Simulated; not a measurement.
# O4Sr2Ru, PBE with spin-orbit coupling: a self-consistent calculation at fixed positions

Program: an electronic-structure code (development build), plane waves with its own PAW datasets. The cell is strained, with displaced atoms. It was generated, and needn't be a real material.

## Input

Lengths are in Å, energies in eV and positions fractional. Keys for the starting density, mixing and convergence are left out.

```yaml
crystal:
  lattice:
    - [0.017036, 3.766651, -0.002825]
    - [3.745881, 0.017036, -0.010049]
    - [1.897938, 1.896476, -6.2868]
  atoms:
    - { symbol: O, position: [0.95935, 0.49029, 0.006827] }
    - { symbol: O, position: [0.51319, 0.962283, 0.997812] }
    - { symbol: Sr, position: [0.342669, 0.345359, 0.275211] }
    - { symbol: Sr, position: [0.584663, 0.648428, 0.723281] }
    - { symbol: Ru, position: [0.0115, 0.992158, 0.007065], spin: 2, spin_axis: [0.27766, 0.27745, -0.91974] }
    - { symbol: O, position: [0.142821, 0.163551, 0.68965] }
    - { symbol: O, position: [0.789828, 0.896508, 0.308785] }
kpoints:
  mp_grid: { grid: [5, 5, 3], shift: [0.5, 0.5, 0.0] }
magnetization:
  noncollinear: true
  spin_orbit: true
scf:
  occupations: { method: fermi_dirac }
hamiltonian:
  pseudopotentials: { kind: paw_fr }
  xc: pbe
basis:
  ecutwfc: 420
```

## Result

- Free energy: -15243.0846 eV per cell, -2177.5835 eV per atom (its zero depends on the PAW datasets)
- Energy extrapolated to zero smearing: -15243.0211 eV per cell
- Valence electrons: 60
- k-points at the start of the run: 75
- Spin: spinor wavefunctions
- Total spin moment of the cell: about (0.0, 0.0, -0.1) μB

Electrons near each atom are the smooth valence density's integral over a sphere (radii in Å: O 0.95, Sr 1.40, Ru 1.40). The spheres may overlap, only waves up to 11 Å⁻¹ are summed, and the values aren't ionic charges. The spin moments are the program's own, under a smooth weight round each atom that overlaps its neighbours', so an atom can show some of a neighbour's spin and they needn't add up to the total.

| Atom | Electrons | Spin moment (x, y, z), μB |
|---|---|---|
| O 1 | 5.88 | 0.00, 0.00, -0.01 |
| O 2 | 5.87 | 0.00, 0.00, -0.01 |
| Sr 3 | 8.22 | 0.00, 0.00, 0.00 |
| Sr 4 | 8.18 | 0.00, 0.00, 0.00 |
| Ru 5 | 16.56 | 0.01, 0.01, -0.04 |
| O 6 | 5.68 | 0.00, 0.00, -0.01 |
| O 7 | 5.72 | 0.00, 0.00, -0.01 |

Long-wave Fourier components of the smooth valence density, as its integral over the cell times exp(-iG·r), in electrons:

| h k l | d, Å | Re | Im |
|---|---|---|---|
| 0 0 1 | 6.280 | 18.4 | -0.80 |
| 1 0 1 | 3.609 | 11.1 | 0.06 |
| 1 0 0 | 3.606 | 7.10 | -0.09 |
| 0 1 1 | 3.595 | 7.12 | 0.20 |
| 0 1 0 | 3.584 | 10.8 | 0.00 |
| 0 0 2 | 3.140 | 2.76 | -1.32 |
| 1 0 2 | 2.802 | 8.33 | -0.44 |
| 0 1 2 | 2.799 | 7.17 | 2.64 |
| 1 0 -1 | 2.798 | 6.92 | 1.14 |
| 0 1 -1 | 2.784 | 8.39 | 3.02 |
| 1 1 1 | 2.668 | 16.5 | -0.18 |
| 1 -1 0 | 2.644 | 15.4 | 4.19 |
| 1 1 2 | 2.460 | -3.96 | -2.91 |
| 1 1 0 | 2.451 | -3.60 | -2.30 |

This state isn't known to be the ground state.
